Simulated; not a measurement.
# Pb2Pd2LaSn3, r2SCAN: a self-consistent calculation at fixed positions

Program: an electronic-structure code (development build), plane waves with its own PAW datasets. The cell is a stack of two films. It was generated, and needn't be a real material.

## Input

Lengths are in Å, energies in eV and positions fractional. Keys for the starting density, mixing and convergence are left out.

```yaml
crystal:
  lattice:
    - [4.934855, 0.001022, -0.004818]
    - [0.000902, 4.359836, -0.006627]
    - [-0.008506, -0.013259, 8.744889]
  atoms:
    - { symbol: Pb, position: [0.815113, 0.664059, 0.32408] }
    - { symbol: Pb, position: [0.354057, 0.583418, 0.319678] }
    - { symbol: Pd, position: [0.121534, 0.105718, 0.202985] }
    - { symbol: Pd, position: [0.604139, 0.606463, 0.057739] }
    - { symbol: La, position: [0.419757, 0.196374, 0.577751] }
    - { symbol: Sn, position: [0.386637, 0.713764, 0.844679] }
    - { symbol: Sn, position: [0.882841, 0.215885, 0.797748] }
    - { symbol: Sn, position: [0.87644, 0.736654, 0.569951] }
kpoints:
  mp_grid: { grid: [4, 4, 2], shift: [0.0, 0.5, 0.5] }
magnetization:
  spin_polarized: false
scf:
  occupations: { method: fermi_dirac }
  lower_state_search: "off"
hamiltonian:
  pseudopotentials: { kind: paw }
  xc: r2scan
basis:
  ecutwfc: 500
```

## Result

- Free energy: -62184.7586 eV per cell, -7773.0948 eV per atom (its zero depends on the PAW datasets)
- Energy extrapolated to zero smearing: -62184.6982 eV per cell
- Valence electrons: 117
- k-points at the start of the run: 16
- Spin: not polarised

Electrons near each atom are the smooth valence density's integral over a sphere (radii in Å: Pb 1.40, Pd 1.40, La 1.40, Sn 1.40). The spheres may overlap, only waves up to 11 Å⁻¹ are summed, and the values aren't ionic charges.

| Atom | Electrons |
|---|---|
| Pb 1 | 12.97 |
| Pb 2 | 12.73 |
| Pd 3 | 17.30 |
| Pd 4 | 17.64 |
| La 5 | 8.45 |
| Sn 6 | 12.51 |
| Sn 7 | 12.28 |
| Sn 8 | 12.87 |

Long-wave Fourier components of the smooth valence density, as its integral over the cell times exp(-iG·r), in electrons:

| h k l | d, Å | Re | Im |
|---|---|---|---|
| 0 0 1 | 8.745 | 0.65 | -12.3 |
| 1 0 0 | 4.935 | -2.01 | 4.53 |
| 0 0 2 | 4.372 | -15.9 | 0.18 |
| 0 1 0 | 4.360 | -12.7 | 18.0 |
| 1 0 -1 | 4.301 | -2.68 | 1.55 |
| 1 0 1 | 4.294 | -19.0 | -3.67 |
| 0 1 -1 | 3.906 | -8.87 | -7.47 |
| 0 1 1 | 3.897 | 3.06 | 4.14 |
| 1 0 -2 | 3.276 | -19.0 | 16.0 |
| 1 0 2 | 3.269 | -10.7 | 8.97 |
| 1 1 0 | 3.268 | 8.40 | -23.8 |
| 1 -1 0 | 3.267 | 28.6 | 4.54 |
| 0 1 -2 | 3.092 | -1.67 | 20.9 |
| 0 1 2 | 3.083 | -15.9 | 3.51 |

This state isn't known to be the ground state.
